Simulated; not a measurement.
# Si2Ag5S4P, PBE with spin-orbit coupling: a self-consistent calculation at fixed positions

Program: an electronic-structure code (development build), plane waves with its own PAW datasets. The cell is a known structure type with other elements put in, then strained and with its atoms displaced. It was generated, and needn't be a real material.

## Input

Lengths are in Å, energies in eV and positions fractional. Keys for the starting density, mixing and convergence are left out.

```yaml
crystal:
  lattice:
    - [-7.283322, -0.01838, -0.056245]
    - [0.047507, 0.000647, 6.136932]
    - [0.037575, 5.507157, 3.069042]
  atoms:
    - { symbol: Si, position: [0.503691, 0.271048, 0.656101] }
    - { symbol: Si, position: [0.513638, 0.934743, 0.344067] }
    - { symbol: Ag, position: [0.774822, 0.67532, 0.369454] }
    - { symbol: Ag, position: [0.216227, 0.063557, 0.609384] }
    - { symbol: Ag, position: [0.204981, 0.679429, 0.372928] }
    - { symbol: Ag, position: [0.781329, 0.065169, 0.616443] }
    - { symbol: S, position: [0.009089, 0.11308, 0.315023] }
    - { symbol: S, position: [0.996525, 0.397875, 0.702025] }
    - { symbol: Ag, position: [0.48735, 0.400033, 0.998023] }
    - { symbol: S, position: [0.761268, 0.631677, 0.996875] }
    - { symbol: S, position: [0.217527, 0.66102, 0.009118] }
    - { symbol: P, position: [0.980898, 0.466184, 0.021272] }
kpoints:
  mp_grid: { grid: [3, 4, 3], shift: [0.5, 0.5, 0.5] }
magnetization:
  noncollinear: true
  spin_orbit: true
scf:
  occupations: { method: gaussian, width: 0.1387 }
hamiltonian:
  pseudopotentials: { kind: paw_fr }
  xc: pbe
basis:
  ecutwfc: 420
```

## Result

- Free energy: -43596.7501 eV per cell, -3633.0625 eV per atom (its zero depends on the PAW datasets)
- Energy extrapolated to zero smearing: -43596.7344 eV per cell
- Valence electrons: 132
- k-points at the start of the run: 18
- Spin: spinor wavefunctions, with every site's spin moment under 0.01 μB

Electrons near each atom are the smooth valence density's integral over a sphere (radii in Å: Si 1.40, Ag 1.40, S 1.32, P 1.39). The spheres may overlap, only waves up to 11 Å⁻¹ are summed, and the values aren't ionic charges.

| Atom | Electrons |
|---|---|
| Si 1 | 3.00 |
| Si 2 | 2.98 |
| Ag 3 | 18.11 |
| Ag 4 | 18.19 |
| Ag 5 | 18.12 |
| Ag 6 | 18.12 |
| S 7 | 5.61 |
| S 8 | 5.36 |
| Ag 9 | 18.08 |
| S 10 | 5.77 |
| S 11 | 5.56 |
| P 12 | 5.65 |

Long-wave Fourier components of the smooth valence density, as its integral over the cell times exp(-iG·r), in electrons:

| h k l | d, Å | Re | Im |
|---|---|---|---|
| 1 0 0 | 7.283 | 6.70 | -0.12 |
| 0 0 1 | 5.507 | -24.9 | -2.68 |
| 0 1 1 | 5.361 | -3.66 | 10.6 |
| 0 1 0 | 5.360 | -4.62 | 6.02 |
| 1 0 -1 | 4.403 | -20.7 | 0.69 |
| 1 0 1 | 4.382 | -21.5 | -1.75 |
| 1 -1 -1 | 4.351 | 11.5 | -9.13 |
| 1 -1 0 | 4.340 | 10.4 | -9.75 |
| 1 1 0 | 4.294 | 9.48 | 8.52 |
| 1 1 1 | 4.285 | 9.56 | 11.8 |
| 2 0 0 | 3.641 | -32.0 | -2.32 |
| 0 1 2 | 3.151 | -45.7 | -34.3 |
| 0 1 -1 | 3.150 | -51.6 | -29.3 |
| 0 2 1 | 3.068 | -5.89 | 57.2 |

This state isn't known to be the ground state.
